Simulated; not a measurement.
# NBi, HSE06: a self-consistent calculation at fixed positions

Program: an electronic-structure code (development build), plane waves with its own PAW datasets. The cell is a known structure type with other elements put in, at an estimated volume. It was generated, and needn't be a real material.

## Input

Lengths are in Å, energies in eV and positions fractional. Keys for the starting density, mixing and convergence are left out.

```yaml
crystal:
  lattice:
    - [0.0, 2.801198, 2.801198]
    - [2.801198, 0.0, 2.801198]
    - [2.801198, 2.801198, 0.0]
  atoms:
    - { symbol: "N", position: [0.0, 0.0, 0.0] }
    - { symbol: Bi, position: [0.5, 0.5, 0.5] }
kpoints:
  mp_grid: { grid: [3, 3, 3], shift: [0, 0, 0] }
magnetization:
  spin_polarized: false
scf:
  occupations: { method: fermi_dirac }
hamiltonian:
  pseudopotentials: { kind: paw }
  xc: hse06
basis:
  ecutwfc: 420
```

## Result

The hybrid ran on the mesh above. Its free energy and density were then corrected to a 6×6×6 mesh, by adding the change that a PBE run showed between the two meshes.

- Free energy: -12781.2499 eV per cell, -6390.6249 eV per atom (its zero depends on the PAW datasets)
- Valence electrons: 20
- k-points at the start of the run: 4
- Spin: not polarised

Electrons near each atom are the smooth valence density's integral over a sphere (radii in Å: N 1.02, Bi 1.40). The spheres may overlap, only waves up to 11 Å⁻¹ are summed, and the values aren't ionic charges.

| Atom | Electrons |
|---|---|
| N 1 | 4.42 |
| Bi 2 | 12.42 |

Long-wave Fourier components of the smooth valence density, as its integral over the cell times exp(-iG·r), in electrons:

| h k l | d, Å | Re | Im |
|---|---|---|---|
| 0 1 0 | 3.235 | -4.79 | 0.00 |
| 1 0 0 | 3.235 | -4.79 | 0.00 |
| 0 0 1 | 3.235 | -4.79 | 0.00 |
| 1 1 1 | 3.235 | -4.79 | 0.00 |
| 0 1 1 | 2.801 | 10.4 | 0.00 |
| 1 0 1 | 2.801 | 10.4 | 0.00 |
| 1 1 0 | 2.801 | 10.4 | 0.00 |
| 1 -1 0 | 1.981 | 6.24 | 0.00 |
| 0 1 -1 | 1.981 | 6.24 | 0.00 |
| 1 0 -1 | 1.981 | 6.24 | 0.00 |
| 1 1 2 | 1.981 | 6.24 | 0.00 |
| 1 2 1 | 1.981 | 6.24 | 0.00 |
| 2 1 1 | 1.981 | 6.24 | 0.00 |
| 1 -1 1 | 1.689 | -1.85 | 0.00 |

This state isn't known to be the ground state.
